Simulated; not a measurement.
# Sc2Si4, a composed functional: a self-consistent calculation at fixed positions

Program: an electronic-structure code (development build), plane waves with its own PAW datasets. The cell is strained, with displaced atoms. It was generated, and needn't be a real material.

## Input

Lengths are in Å, energies in eV and positions fractional. Keys for the starting density, mixing and convergence are left out.

```yaml
crystal:
  lattice:
    - [3.614848, 0.021388, -3.783452]
    - [-1.793361, 3.29666, -0.00421]
    - [3.733707, 0.079711, 3.895662]
  atoms:
    - { symbol: Sc, position: [0.995546, 0.998134, 0.006845] }
    - { symbol: Sc, position: [0.5012, 0.998958, 0.499272] }
    - { symbol: Si, position: [0.415815, 0.660578, 0.914233] }
    - { symbol: Si, position: [0.913782, 0.678788, 0.426768] }
    - { symbol: Si, position: [0.08256, 0.331224, 0.585776] }
    - { symbol: Si, position: [0.594284, 0.328119, 0.08713] }
kpoints:
  mp_grid: { grid: [2, 3, 2], shift: [0, 0, 0] }
magnetization:
  spin_polarized: false
scf:
  occupations: { method: methfessel_paxton, width: 0.1893 }
hamiltonian:
  pseudopotentials: { kind: paw }
  xc:
    exchange: pbe
    correlation: pbe
    exx: { coeff: 0.275, omega: 0.246 }
basis:
  ecutwfc: 420
```

## Result

The hybrid ran on the mesh above. Its free energy and density were then corrected to a 4×5×4 mesh, by adding the change that a PBE run showed between the two meshes.

- Free energy: -6818.5960 eV per cell, -1136.4327 eV per atom (its zero depends on the PAW datasets)
- Valence electrons: 38
- k-points at the start of the run: 8
- Spin: not polarised

Electrons near each atom are the smooth valence density's integral over a sphere (radii in Å: Sc 1.40, Si 1.40). The spheres may overlap, only waves up to 11 Å⁻¹ are summed, and the values aren't ionic charges.

| Atom | Electrons |
|---|---|
| Sc 1 | 9.61 |
| Sc 2 | 9.61 |
| Si 3 | 4.06 |
| Si 4 | 4.13 |
| Si 5 | 4.12 |
| Si 6 | 4.07 |

Long-wave Fourier components of the smooth valence density, as its integral over the cell times exp(-iG·r), in electrons:

| h k l | d, Å | Re | Im |
|---|---|---|---|
| 0 0 1 | 5.046 | -0.12 | -0.26 |
| 1 0 0 | 4.880 | 0.09 | 0.51 |
| 1 0 -1 | 3.838 | 7.58 | 0.36 |
| 0 1 -1 | 3.373 | -0.02 | 0.37 |
| 1 -1 0 | 3.363 | 0.06 | 0.23 |
| 0 1 0 | 3.321 | 10.9 | 0.12 |
| 1 0 1 | 3.250 | 10.8 | -0.03 |
| 1 -1 1 | 3.178 | 10.4 | -0.14 |
| 1 -1 -1 | 2.529 | 11.8 | 0.22 |
| 0 0 2 | 2.523 | 11.8 | -0.47 |
| 1 1 -1 | 2.494 | 11.6 | 0.42 |
| 0 1 -2 | 2.472 | 11.4 | 0.54 |
| 2 0 0 | 2.440 | 11.0 | 0.20 |
| 2 -1 0 | 2.425 | 11.1 | 0.09 |

This state isn't known to be the ground state.
